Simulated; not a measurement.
# Cu10Gd2, PBE: a self-consistent calculation at fixed positions

Program: an electronic-structure code (development build), plane waves with its own PAW datasets. The cell matches entry 1524015 of the Crystallography Open Database, at 1.029 times its volume per atom.

## Input

Lengths are in Å, energies in eV and positions fractional. Keys for the starting density, mixing and convergence are left out.

```yaml
crystal:
  lattice:
    - [10.11659929, 0.0, 0.0]
    - [-2.52914982, 4.38061874, 0.0]
    - [0.0, 0.0, 4.15971947]
  atoms:
    - { symbol: Cu, position: [0.25, 0.0, 0.5] }
    - { symbol: Cu, position: [0.75, 0.0, 0.5] }
    - { symbol: Cu, position: [0.25, 0.5, 0.5] }
    - { symbol: Cu, position: [0.75, 0.5, 0.5] }
    - { symbol: Cu, position: [0.0, 0.5, 0.5] }
    - { symbol: Cu, position: [0.5, 0.5, 0.5] }
    - { symbol: Cu, position: [0.16665, 0.6667, 0.0] }
    - { symbol: Cu, position: [0.66665, 0.6667, 0.0] }
    - { symbol: Cu, position: [0.3333, 0.3333, 0.0] }
    - { symbol: Cu, position: [0.8333, 0.3333, 0.0] }
    - { symbol: Gd, position: [0.0, 0.0, 0.0] }
    - { symbol: Gd, position: [0.5, 0.0, 0.0] }
kpoints:
  mp_grid: { grid: [2, 4, 4], shift: [0.0, 0.0, 0.0] }
magnetization:
  spin_polarized: true
scf:
  occupations: { method: cold, width: 0.0131 }
hamiltonian:
  pseudopotentials: { kind: paw }
  xc: pbe
basis:
  ecutwfc: 420
```

## Result

- Free energy: -84918.2860 eV per cell, -7076.5238 eV per atom (its zero depends on the PAW datasets)
- Energy extrapolated to zero smearing: -84918.2860 eV per cell
- Valence electrons: 226
- k-points at the start of the run: 18
- Spin: collinear

Electrons near each atom are the smooth valence density's integral over a sphere (radii in Å: Cu 1.40, Gd 1.40). The spheres may overlap, only waves up to 11 Å⁻¹ are summed, and the values aren't ionic charges. The spin moments are the program's own, from other spheres that don't overlap.

| Atom | Electrons | Spin moment, μB |
|---|---|---|
| Cu 1 | 18.77 | 0.08 |
| Cu 2 | 18.77 | 0.08 |
| Cu 3 | 18.77 | 0.08 |
| Cu 4 | 18.77 | 0.08 |
| Cu 5 | 18.77 | 0.08 |
| Cu 6 | 18.77 | 0.08 |
| Cu 7 | 18.73 | 0.05 |
| Cu 8 | 18.73 | 0.05 |
| Cu 9 | 18.73 | 0.05 |
| Cu 10 | 18.73 | 0.05 |
| Gd 11 | 15.73 | 7.07 |
| Gd 12 | 15.73 | 7.07 |

Long-wave Fourier components of the smooth valence density, as its integral over the cell times exp(-iG·r), in electrons:

| h k l | d, Å | Re | Im |
|---|---|---|---|
| 0 1 0 | 4.381 | -39.6 | 0.00 |
| 2 0 0 | 4.381 | -39.7 | -0.01 |
| 2 -1 0 | 4.381 | -39.7 | -0.01 |
| 0 0 1 | 4.160 | -6.59 | 0.00 |
| 0 1 1 | 3.016 | 20.9 | 0.00 |
| 0 1 -1 | 3.016 | 20.9 | 0.00 |
| 2 0 1 | 3.016 | 20.9 | -0.01 |
| 2 0 -1 | 3.016 | 20.9 | -0.01 |
| 2 -1 1 | 3.016 | 20.9 | -0.01 |
| 2 -1 -1 | 3.016 | 20.9 | -0.01 |
| 2 1 0 | 2.529 | 44.2 | 0.02 |
| 2 -2 0 | 2.529 | 44.2 | 0.02 |
| 4 -1 0 | 2.529 | 44.2 | 0.03 |
| 0 2 0 | 2.190 | 63.3 | 0.00 |

This state isn't known to be the ground state.
